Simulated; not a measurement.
# BaGaO6C2, revPBE: a self-consistent calculation at fixed positions

Program: an electronic-structure code (development build), plane waves with its own PAW datasets. The cell is a known structure type with other elements put in, at an estimated volume. It was generated, and needn't be a real material.

## Input

Lengths are in Å, energies in eV and positions fractional. Keys for the starting density, mixing and convergence are left out.

```yaml
crystal:
  lattice:
    - [2.524098, 4.371859, 0.0]
    - [-2.524098, 4.371859, 0.0]
    - [0.0, -2.914573, 5.6362]
  atoms:
    - { symbol: Ba, position: [0.5, 0.5, 0.5] }
    - { symbol: Ga, position: [0.0, 0.0, 0.0] }
    - { symbol: O, position: [0.11148, 0.1115, 0.77322] }
    - { symbol: O, position: [0.55024, 0.11148, 0.77322] }
    - { symbol: O, position: [0.1115, 0.55024, 0.77322] }
    - { symbol: O, position: [0.44976, 0.8885, 0.22678] }
    - { symbol: O, position: [0.8885, 0.88852, 0.22678] }
    - { symbol: O, position: [0.88852, 0.44976, 0.22678] }
    - { symbol: C, position: [0.26077, 0.26077, 0.78231] }
    - { symbol: C, position: [0.73923, 0.73923, 0.21769] }
kpoints:
  mp_grid: { grid: [4, 4, 3], shift: [0.5, 0.5, 0.0] }
magnetization:
  spin_polarized: false
scf:
  occupations: { method: fermi_dirac, width: 0.0251 }
  lower_state_search: "off"
hamiltonian:
  pseudopotentials: { kind: paw }
  xc: revpbe
basis:
  ecutwfc: 420
```

## Result

- Free energy: -13661.1248 eV per cell, -1366.1125 eV per atom (its zero depends on the PAW datasets)
- Energy extrapolated to zero smearing: -13661.1244 eV per cell
- Valence electrons: 67
- k-points at the start of the run: 16
- Spin: not polarised

Electrons near each atom are the smooth valence density's integral over a sphere (radii in Å: Ba 1.40, Ga 1.40, O 0.95, C 1.06). The spheres may overlap, only waves up to 11 Å⁻¹ are summed, and the values aren't ionic charges.

| Atom | Electrons |
|---|---|
| Ba 1 | 7.31 |
| Ga 2 | 12.29 |
| O 3 | 6.00 |
| O 4 | 6.00 |
| O 5 | 6.00 |
| O 6 | 6.00 |
| O 7 | 6.00 |
| O 8 | 6.00 |
| C 9 | 6.07 |
| C 10 | 6.07 |

Long-wave Fourier components of the smooth valence density, as its integral over the cell times exp(-iG·r), in electrons:

| h k l | d, Å | Re | Im |
|---|---|---|---|
| 0 0 1 | 5.636 | 10.5 | 0.00 |
| 1 0 0 | 4.233 | 10.7 | 0.00 |
| 0 1 0 | 4.233 | 10.7 | 0.00 |
| 1 1 -1 | 4.233 | 10.7 | 0.00 |
| 1 0 -1 | 3.883 | 1.07 | 0.00 |
| 0 1 -1 | 3.883 | 1.07 | 0.00 |
| 1 1 0 | 3.883 | 1.07 | 0.00 |
| 0 1 1 | 3.039 | 26.1 | 0.00 |
| 1 0 1 | 3.039 | 26.1 | 0.00 |
| 1 1 -2 | 3.039 | 26.1 | 0.00 |
| 0 0 2 | 2.818 | -16.6 | 0.00 |
| 1 0 -2 | 2.675 | -2.29 | 0.00 |
| 1 1 1 | 2.675 | -2.29 | 0.00 |
| 0 1 -2 | 2.675 | -2.29 | 0.00 |

This state isn't known to be the ground state.
